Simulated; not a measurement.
# Li5O6Re, a composed functional: a self-consistent calculation at fixed positions

Program: an electronic-structure code (development build), plane waves with its own PAW datasets. The cell matches entry 1535231 of the Crystallography Open Database, at 1.001 times its volume per atom.

## Input

Lengths are in Å, energies in eV and positions fractional. Keys for the starting density, mixing and convergence are left out.

```yaml
crystal:
  lattice:
    - [2.534974, 4.367515, 0.0]
    - [2.534974, -4.367515, 0.0]
    - [1.740603, 0.0, -4.720657]
  atoms:
    - { symbol: Li, position: [0.6686, 0.3314, 0.0] }
    - { symbol: Li, position: [0.3314, 0.6686, 0.0] }
    - { symbol: Li, position: [0.8238, 0.1762, 0.5] }
    - { symbol: Li, position: [0.1762, 0.8238, 0.5] }
    - { symbol: O, position: [0.6184, 0.9228, 0.2361] }
    - { symbol: O, position: [0.0772, 0.3816, 0.7639] }
    - { symbol: O, position: [0.3816, 0.0772, 0.7639] }
    - { symbol: O, position: [0.9228, 0.6184, 0.2361] }
    - { symbol: O, position: [0.7756, 0.7756, 0.7723] }
    - { symbol: O, position: [0.2244, 0.2244, 0.2277] }
    - { symbol: Li, position: [0.5, 0.5, 0.5] }
    - { symbol: Re, position: [0.0, 0.0, 0.0] }
kpoints:
  mp_grid: { grid: [4, 4, 4], shift: [0.5, 0.5, 0.0] }
magnetization:
  spin_polarized: false
scf:
  occupations: { method: fermi_dirac }
  lower_state_search: "off"
hamiltonian:
  pseudopotentials: { kind: paw }
  xc: { exchange: b88, correlation: lda }
basis:
  ecutwfc: 420
```

## Result

- Free energy: -15500.0215 eV per cell, -1291.6685 eV per atom (its zero depends on the PAW datasets)
- Energy extrapolated to zero smearing: -15500.0215 eV per cell
- Valence electrons: 66
- k-points at the start of the run: 22
- Spin: not polarised

Electrons near each atom are the smooth valence density's integral over a sphere (radii in Å: Li 1.40, O 0.95, Re 1.40). The spheres may overlap, only waves up to 11 Å⁻¹ are summed, and the values aren't ionic charges.

| Atom | Electrons |
|---|---|
| Li 1 | 3.52 |
| Li 2 | 3.52 |
| Li 3 | 3.37 |
| Li 4 | 3.37 |
| O 5 | 5.80 |
| O 6 | 5.80 |
| O 7 | 5.80 |
| O 8 | 5.80 |
| O 9 | 5.80 |
| O 10 | 5.80 |
| Li 11 | 3.43 |
| Re 12 | 14.97 |

Long-wave Fourier components of the smooth valence density, as its integral over the cell times exp(-iG·r), in electrons:

| h k l | d, Å | Re | Im |
|---|---|---|---|
| 0 0 1 | 4.721 | 12.2 | 0.00 |
| 1 -1 0 | 4.367 | 11.4 | 0.00 |
| 0 1 0 | 4.178 | 11.2 | 0.00 |
| 1 0 0 | 4.178 | 11.2 | 0.00 |
| 0 1 1 | 3.743 | 9.77 | 0.00 |
| 1 0 1 | 3.743 | 9.77 | 0.00 |
| 1 -1 1 | 3.206 | 7.55 | 0.00 |
| 1 -1 -1 | 3.206 | 7.55 | 0.00 |
| 0 1 -1 | 2.742 | 4.50 | 0.00 |
| 1 0 -1 | 2.742 | 4.50 | 0.00 |
| 1 1 1 | 2.500 | 3.89 | 0.00 |
| 1 -2 0 | 2.483 | 4.02 | 0.00 |
| 2 -1 0 | 2.483 | 4.02 | 0.00 |
| 0 1 2 | 2.389 | 1.36 | 0.00 |

This state isn't known to be the ground state.
